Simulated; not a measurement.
# BNH2, PBE: a self-consistent calculation at fixed positions

Program: an electronic-structure code (development build), plane waves with its own PAW datasets. The system is an isolated atom, molecule or cluster in a periodic box.

## Input

Lengths are in Å, energies in eV and positions fractional. Keys for the starting density, mixing and convergence are left out.

```yaml
crystal:
  lattice:
    - [9.297278, 0.0, 0.0]
    - [0.0, 9.267483, 0.0]
    - [0.0, 0.0, 9.136865]
  atoms:
    - { symbol: B, position: [0.483135403, 0.512300259, 0.551611958] }
    - { symbol: "N", position: [0.579161818, 0.411323095, 0.509620036] }
    - { symbol: H, position: [0.398538843, 0.600179854, 0.594464154] }
    - { symbol: H, position: [0.601461157, 0.399820146, 0.405535846] }
kpoints:
  mp_grid: { grid: [1, 1, 1], shift: [0.0, 0.0, 0.0] }
magnetization:
  spin_polarized: false
scf:
  occupations: { method: gaussian, width: 0.0179 }
  lower_state_search: "off"
hamiltonian:
  pseudopotentials: { kind: paw }
  xc: pbe
basis:
  ecutwfc: 420
```

## Result

- Free energy: -570.8771 eV per cell, -142.7193 eV per atom (its zero depends on the PAW datasets)
- Energy extrapolated to zero smearing: -570.8771 eV per cell
- Valence electrons: 10
- k-points at the start of the run: 1
- Spin: not polarised

Electrons near each atom are the smooth valence density's integral over a sphere (radii in Å: B 1.15, N 1.02, H 0.66). The spheres may overlap, only waves up to 11 Å⁻¹ are summed, and the values aren't ionic charges.

| Atom | Electrons |
|---|---|
| B 1 | 3.46 |
| N 2 | 5.22 |
| H 3 | 0.75 |
| H 4 | 1.00 |

Long-wave Fourier components of the smooth valence density, as its integral over the cell times exp(-iG·r), in electrons:

| h k l | d, Å | Re | Im |
|---|---|---|---|
| 1 0 0 | 9.297 | -8.43 | 2.11 |
| 0 1 0 | 9.268 | -8.28 | -2.46 |
| 0 0 1 | 9.137 | -9.01 | 1.23 |
| 1 1 0 | 6.564 | 8.82 | 0.36 |
| 1 -1 0 | 6.564 | 5.21 | -3.72 |
| 1 0 1 | 6.517 | 8.04 | -3.12 |
| 1 0 -1 | 6.517 | 7.18 | -0.98 |
| 0 1 1 | 6.506 | 7.07 | 1.31 |
| 0 1 -1 | 6.506 | 7.86 | 3.43 |
| 1 1 1 | 5.331 | -8.00 | 0.72 |
| 1 1 -1 | 5.331 | -7.93 | -1.40 |
| 1 -1 1 | 5.331 | -5.37 | 4.39 |
| 1 -1 -1 | 5.331 | -4.05 | 2.81 |
| 2 0 0 | 4.649 | 4.78 | -3.17 |

This state isn't known to be the ground state.
